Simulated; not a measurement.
# CH4, B3LYP: a self-consistent calculation at fixed positions

Program: an electronic-structure code (development build), plane waves with its own PAW datasets. The system is an isolated atom, molecule or cluster in a periodic box.

## Input

Lengths are in Å, energies in eV and positions fractional. Keys for the starting density, mixing and convergence are left out.

```yaml
crystal:
  lattice:
    - [11.09463, 0.0, 0.0]
    - [0.0, 10.827378, 0.0]
    - [0.0, 0.0, 11.103548]
  atoms:
    - { symbol: C, position: [0.491662409, 0.511598242, 0.499887051] }
    - { symbol: H, position: [0.426904818, 0.562557894, 0.540943589] }
    - { symbol: H, position: [0.519823484, 0.437442106, 0.573438061] }
    - { symbol: H, position: [0.462907092, 0.453600716, 0.426561939] }
    - { symbol: H, position: [0.573095182, 0.561235391, 0.481524822] }
kpoints:
  mp_grid: { grid: [1, 1, 1], shift: [0, 0, 0] }
magnetization:
  spin_polarized: false
scf:
  occupations: { method: gaussian, width: 0.147 }
hamiltonian:
  pseudopotentials: { kind: paw }
  xc: b3lyp
basis:
  ecutwfc: 420
```

## Result

- Free energy: -317.4378 eV per cell, -63.4876 eV per atom (its zero depends on the PAW datasets)
- Valence electrons: 8
- k-points at the start of the run: 1
- Spin: not polarised

Electrons near each atom are the smooth valence density's integral over a sphere (radii in Å: C 1.06, H 0.66). The spheres may overlap, only waves up to 11 Å⁻¹ are summed, and the values aren't ionic charges.

| Atom | Electrons |
|---|---|
| C 1 | 4.62 |
| H 2 | 0.98 |
| H 3 | 0.77 |
| H 4 | 0.89 |
| H 5 | 0.90 |

Long-wave Fourier components of the smooth valence density, as its integral over the cell times exp(-iG·r), in electrons:

| h k l | d, Å | Re | Im |
|---|---|---|---|
| 0 0 1 | 11.104 | -7.48 | 0.13 |
| 1 0 0 | 11.095 | -7.49 | -0.30 |
| 0 1 0 | 10.827 | -7.44 | 0.36 |
| 1 0 1 | 7.848 | 7.01 | 0.15 |
| 1 0 -1 | 7.848 | 7.01 | 0.40 |
| 0 1 1 | 7.752 | 6.98 | -0.50 |
| 0 1 -1 | 7.752 | 6.97 | -0.29 |
| 1 1 0 | 7.749 | 6.98 | -0.01 |
| 1 -1 0 | 7.749 | 6.98 | 0.59 |
| 1 1 1 | 6.354 | -6.54 | 0.25 |
| 1 1 -1 | 6.354 | -6.53 | -0.12 |
| 1 -1 1 | 6.354 | -6.52 | -0.58 |
| 1 -1 -1 | 6.354 | -6.54 | -0.60 |
| 0 0 2 | 5.552 | 6.14 | -0.22 |

This state isn't known to be the ground state.
